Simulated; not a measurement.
# Ba, a composed functional: a self-consistent calculation at fixed positions

Program: an electronic-structure code (development build), plane waves with its own PAW datasets. The cell matches entry 9008528 of the Crystallography Open Database, at 1.012 times its volume per atom.

## Input

Lengths are in Å, energies in eV and positions fractional. Keys for the starting density, mixing and convergence are left out.

```yaml
crystal:
  lattice:
    - [-2.51029555, 2.51029555, 2.51029555]
    - [2.51029555, -2.51029555, 2.51029555]
    - [2.51029555, 2.51029555, -2.51029555]
  atoms:
    - { symbol: Ba, position: [0.0, 0.0, 0.0] }
kpoints:
  mp_grid: { grid: [5, 5, 5], shift: [0.5, 0.5, 0.5] }
magnetization:
  spin_polarized: false
scf:
  occupations: { method: fermi_dirac, width: 0.0662 }
  lower_state_search: "off"
hamiltonian:
  pseudopotentials: { kind: paw }
  xc: { exchange: slater, correlation: pbe }
basis:
  ecutwfc: 420
```

## Result

- Free energy: -5715.4354 eV per cell, -5715.4354 eV per atom (its zero depends on the PAW datasets)
- Energy extrapolated to zero smearing: -5715.4266 eV per cell
- Valence electrons: 10
- k-points at the start of the run: 10
- Spin: not polarised

Electrons near each atom are the smooth valence density's integral over a sphere (radii in Å: Ba 1.40). The spheres may overlap, only waves up to 11 Å⁻¹ are summed, and the values aren't ionic charges.

| Atom | Electrons |
|---|---|
| Ba 1 | 7.29 |

Long-wave Fourier components of the smooth valence density, as its integral over the cell times exp(-iG·r), in electrons:

| h k l | d, Å | Re | Im |
|---|---|---|---|
| 0 0 1 | 3.550 | 4.37 | 0.00 |
| 0 1 0 | 3.550 | 4.37 | 0.00 |
| 0 1 -1 | 3.550 | 4.37 | 0.00 |
| 1 0 0 | 3.550 | 4.37 | 0.00 |
| 1 0 -1 | 3.550 | 4.37 | 0.00 |
| 1 -1 0 | 3.550 | 4.37 | 0.00 |
| 1 1 -1 | 2.510 | 2.37 | 0.00 |
| 1 -1 1 | 2.510 | 2.37 | 0.00 |
| 1 -1 -1 | 2.510 | 2.37 | 0.00 |
| 0 1 1 | 2.050 | 1.12 | 0.00 |
| 0 1 -2 | 2.050 | 1.12 | 0.00 |
| 0 2 -1 | 2.050 | 1.12 | 0.00 |
| 1 0 1 | 2.050 | 1.12 | 0.00 |
| 1 0 -2 | 2.050 | 1.12 | 0.00 |

This state isn't known to be the ground state.
